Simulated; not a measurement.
# K4Fe2S10, a composed functional: a self-consistent calculation at fixed positions

Program: an electronic-structure code (development build), plane waves with its own PAW datasets. The cell is a known structure type with other elements put in, then strained and with its atoms displaced. It was generated, and needn't be a real material.

## Input

Lengths are in Å, energies in eV and positions fractional. Keys for the starting density, mixing and convergence are left out.

```yaml
crystal:
  lattice:
    - [0.005181, 6.356913, -0.101551]
    - [7.324625, -3.172539, 0.107644]
    - [3.816571, 0.117259, -7.039101]
  atoms:
    - { symbol: K, position: [0.476315, 0.95365, 0.2474] }
    - { symbol: K, position: [0.527628, 0.040787, 0.755166] }
    - { symbol: K, position: [0.170546, 0.334149, 0.228251] }
    - { symbol: K, position: [0.836968, 0.669909, 0.770641] }
    - { symbol: Fe, position: [0.193423, 0.367348, 0.723291] }
    - { symbol: Fe, position: [0.817512, 0.623622, 0.283975] }
    - { symbol: S, position: [0.502053, 0.500308, 0.49768] }
    - { symbol: S, position: [0.989837, 0.497354, 0.495225] }
    - { symbol: S, position: [0.065991, 0.112351, 0.670075] }
    - { symbol: S, position: [0.941555, 0.885587, 0.330934] }
    - { symbol: S, position: [0.339142, 0.682083, 0.691476] }
    - { symbol: S, position: [0.665162, 0.31766, 0.308755] }
    - { symbol: S, position: [0.370539, 0.27313, 0.908916] }
    - { symbol: S, position: [0.089905, 0.712094, 0.095973] }
    - { symbol: S, position: [0.620099, 0.721046, 0.09176] }
    - { symbol: S, position: [0.898974, 0.279351, 0.905664] }
kpoints:
  mp_grid: { grid: [3, 3, 3], shift: [0.5, 0.0, 0.0] }
magnetization:
  spin_polarized: false
scf:
  occupations: { method: fermi_dirac }
  lower_state_search: "off"
hamiltonian:
  pseudopotentials: { kind: paw }
  xc: { exchange: r2scan, correlation: pbesol }
basis:
  ecutwfc: 500
```

## Result

- Free energy: -24250.0012 eV per cell, -1515.6251 eV per atom (its zero depends on the PAW datasets)
- Energy extrapolated to zero smearing: -24249.7045 eV per cell
- Valence electrons: 128
- k-points at the start of the run: 14
- Spin: not polarised

Electrons near each atom are the smooth valence density's integral over a sphere (radii in Å: K 1.40, Fe 1.40, S 1.32). The spheres may overlap, only waves up to 11 Å⁻¹ are summed, and the values aren't ionic charges.

| Atom | Electrons |
|---|---|
| K 1 | 7.90 |
| K 2 | 7.90 |
| K 3 | 7.90 |
| K 4 | 7.89 |
| Fe 5 | 17.17 |
| Fe 6 | 17.35 |
| S 7 | 5.35 |
| S 8 | 5.30 |
| S 9 | 5.31 |
| S 10 | 5.29 |
| S 11 | 5.27 |
| S 12 | 5.29 |
| S 13 | 5.44 |
| S 14 | 5.49 |
| S 15 | 5.31 |
| S 16 | 5.38 |

Long-wave Fourier components of the smooth valence density, as its integral over the cell times exp(-iG·r), in electrons:

| h k l | d, Å | Re | Im |
|---|---|---|---|
| 0 0 1 | 7.066 | -4.92 | -0.14 |
| 0 1 1 | 6.542 | 27.7 | 0.77 |
| 0 1 0 | 6.468 | -23.3 | -0.31 |
| 1 -1 0 | 5.735 | 8.98 | -0.77 |
| 1 0 0 | 5.673 | 8.73 | -0.04 |
| 1 0 1 | 5.038 | 18.8 | -1.48 |
| 1 -1 -1 | 4.904 | 18.4 | -0.51 |
| 1 -1 1 | 4.107 | -22.5 | 2.66 |
| 1 0 -1 | 3.990 | -22.5 | 0.02 |
| 0 1 2 | 3.987 | 5.94 | -0.41 |
| 0 1 -1 | 3.938 | -10.8 | -1.44 |
| 1 1 1 | 3.855 | -10.2 | 0.58 |
| 1 -2 -1 | 3.830 | -8.78 | 0.30 |
| 0 2 1 | 3.663 | -16.8 | -1.62 |

This state isn't known to be the ground state.
